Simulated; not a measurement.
# NiMn3N, PBE with spin-orbit coupling: a self-consistent calculation at fixed positions

Program: an electronic-structure code (development build), plane waves with its own PAW datasets. The cell is a known structure type with other elements put in, at an estimated volume. It was generated, and needn't be a real material.

## Input

Lengths are in Å, energies in eV and positions fractional. Keys for the starting density, mixing and convergence are left out.

```yaml
crystal:
  lattice:
    - [3.884538, 0.0, 0.0]
    - [0.0, 3.884538, 0.0]
    - [0.0, 0.0, 3.884538]
  atoms:
    - { symbol: Ni, position: [0.0, 0.0, 0.0], spin: 2, spin_axis: [0.0, 0.0, 1.0] }
    - { symbol: Mn, position: [0.0, 0.5, 0.5], spin: -4.5, spin_axis: [0.0, 0.0, 1.0] }
    - { symbol: Mn, position: [0.5, 0.0, 0.5], spin: 4.5, spin_axis: [0.0, 0.0, 1.0] }
    - { symbol: Mn, position: [0.5, 0.5, 0.0], spin: -4.5, spin_axis: [0.0, 0.0, 1.0] }
    - { symbol: "N", position: [0.5, 0.5, 0.5] }
kpoints:
  mp_grid: { grid: [5, 5, 5], shift: [0.0, 0.0, 0.0] }
magnetization:
  noncollinear: true
  spin_orbit: true
scf:
  occupations: { method: fermi_dirac }
hamiltonian:
  pseudopotentials: { kind: paw_fr }
  xc: pbe
basis:
  ecutwfc: 420
```

## Result

- Free energy: -17921.8872 eV per cell, -3584.3774 eV per atom (its zero depends on the PAW datasets)
- Energy extrapolated to zero smearing: -17921.8135 eV per cell
- Valence electrons: 68
- k-points at the start of the run: 27
- Spin: spinor wavefunctions
- Total spin moment of the cell: about (0.0, 0.0, -2.9) μB

Electrons near each atom are the smooth valence density's integral over a sphere (radii in Å: Ni 1.38, Mn 1.40, N 1.02). The spheres may overlap, only waves up to 11 Å⁻¹ are summed, and the values aren't ionic charges. The spin moments are the program's own, under a smooth weight round each atom that overlaps its neighbours', so an atom can show some of a neighbour's spin and they needn't add up to the total.

| Atom | Electrons | Spin moment (x, y, z), μB |
|---|---|---|
| Ni 1 | 17.57 | 0.00, 0.00, -0.28 |
| Mn 2 | 14.89 | 0.00, 0.00, -2.64 |
| Mn 3 | 14.87 | 0.00, 0.00, 2.78 |
| Mn 4 | 14.89 | 0.00, 0.00, -2.64 |
| N 5 | 5.23 | 0.00, 0.00, -0.22 |

Long-wave Fourier components of the smooth valence density, as its integral over the cell times exp(-iG·r), in electrons:

| h k l | d, Å | Re | Im |
|---|---|---|---|
| 0 0 1 | 3.885 | -0.61 | 0.00 |
| 0 1 0 | 3.885 | -0.67 | 0.00 |
| 1 0 0 | 3.885 | -0.61 | 0.00 |
| 0 1 1 | 2.747 | 6.31 | 0.00 |
| 0 1 -1 | 2.747 | 6.31 | 0.00 |
| 1 0 1 | 2.747 | 6.30 | 0.00 |
| 1 0 -1 | 2.747 | 6.30 | 0.00 |
| 1 1 0 | 2.747 | 6.31 | 0.00 |
| 1 -1 0 | 2.747 | 6.31 | 0.00 |
| 1 1 1 | 2.243 | 33.9 | 0.00 |
| 1 1 -1 | 2.243 | 33.9 | 0.00 |
| 1 -1 1 | 2.243 | 33.9 | 0.00 |
| 1 -1 -1 | 2.243 | 33.9 | 0.00 |
| 0 0 2 | 1.942 | 34.0 | 0.00 |

A later search on this cell and these settings reached a state 31 meV per atom lower, so the state above isn't the ground state.
